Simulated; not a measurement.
# Hg4F8P, PBE: a self-consistent calculation at fixed positions

Program: an electronic-structure code (development build), plane waves with its own PAW datasets. The cell is a crystal's, with a point defect. It was generated, and needn't be a real material.

## Input

Lengths are in Å, energies in eV and positions fractional. Keys for the starting density, mixing and convergence are left out.

```yaml
crystal:
  lattice:
    - [-2.811236, 2.658432, 5.69804]
    - [2.794939, -2.778499, 5.749924]
    - [2.854869, 2.770246, -0.034091]
  atoms:
    - { symbol: Hg, position: [0.964708, 0.998708, 0.996881] }
    - { symbol: Hg, position: [0.010872, 0.505639, 0.483115] }
    - { symbol: Hg, position: [0.505873, 0.015234, 0.48057] }
    - { symbol: Hg, position: [0.503075, 0.506167, 0.942381] }
    - { symbol: F, position: [0.115859, 0.115303, 0.488534] }
    - { symbol: F, position: [0.119094, 0.604152, 0.982809] }
    - { symbol: F, position: [0.638991, 0.108391, 0.987329] }
    - { symbol: F, position: [0.622668, 0.616561, 0.5349] }
    - { symbol: F, position: [0.372923, 0.37054, 0.530839] }
    - { symbol: F, position: [0.380545, 0.874791, 0.035578] }
    - { symbol: F, position: [0.867726, 0.331211, 0.02231] }
    - { symbol: F, position: [0.865765, 0.874755, 0.515674] }
    - { symbol: P, position: [0.780557, 0.777454, 0.986998] }
kpoints:
  mp_grid: { grid: [3, 3, 5], shift: [0.5, 0.0, 0.0] }
magnetization:
  spin_polarized: true
scf:
  occupations: { method: fermi_dirac, width: 0.112 }
hamiltonian:
  pseudopotentials: { kind: paw }
  xc: pbe
total_charge: -1
basis:
  ecutwfc: 420
```

## Result

- Free energy: -62454.1360 eV per cell, -4804.1643 eV per atom (its zero depends on the PAW datasets)
- Energy extrapolated to zero smearing: -62454.0551 eV per cell
- Valence electrons: 142
- k-points at the start of the run: 23
- Spin: collinear, with every site's spin moment under 0.01 μB

Electrons near each atom are the smooth valence density's integral over a sphere (radii in Å: Hg 1.40, F 0.96, P 1.39). The spheres may overlap, only waves up to 11 Å⁻¹ are summed, and the values aren't ionic charges.

| Atom | Electrons |
|---|---|
| Hg 1 | 18.78 |
| Hg 2 | 18.52 |
| Hg 3 | 18.51 |
| Hg 4 | 18.50 |
| F 5 | 6.65 |
| F 6 | 6.70 |
| F 7 | 6.76 |
| F 8 | 6.70 |
| F 9 | 6.69 |
| F 10 | 6.65 |
| F 11 | 6.69 |
| F 12 | 6.74 |
| P 13 | 4.53 |

Long-wave Fourier components of the smooth valence density, as its integral over the cell times exp(-iG·r), in electrons:

| h k l | d, Å | Re | Im |
|---|---|---|---|
| 0 1 0 | 6.489 | 2.11 | 2.32 |
| 1 0 0 | 6.409 | 0.53 | 8.83 |
| 1 1 0 | 5.723 | -2.45 | 8.34 |
| 0 0 1 | 3.976 | 1.89 | 3.93 |
| 1 -1 0 | 3.903 | 2.60 | 6.24 |
| 1 2 0 | 3.446 | -1.73 | 0.02 |
| 1 0 -1 | 3.432 | 2.40 | 11.9 |
| 0 1 1 | 3.414 | 1.13 | -4.40 |
| 2 1 0 | 3.410 | -1.94 | 7.62 |
| 0 1 -1 | 3.367 | 3.15 | 9.45 |
| 1 0 1 | 3.327 | -0.25 | 0.88 |
| 1 1 -1 | 3.292 | 53.6 | -7.20 |
| 0 2 0 | 3.245 | 51.5 | -3.96 |
| 1 1 1 | 3.239 | 46.3 | 7.66 |

This state isn't known to be the ground state.
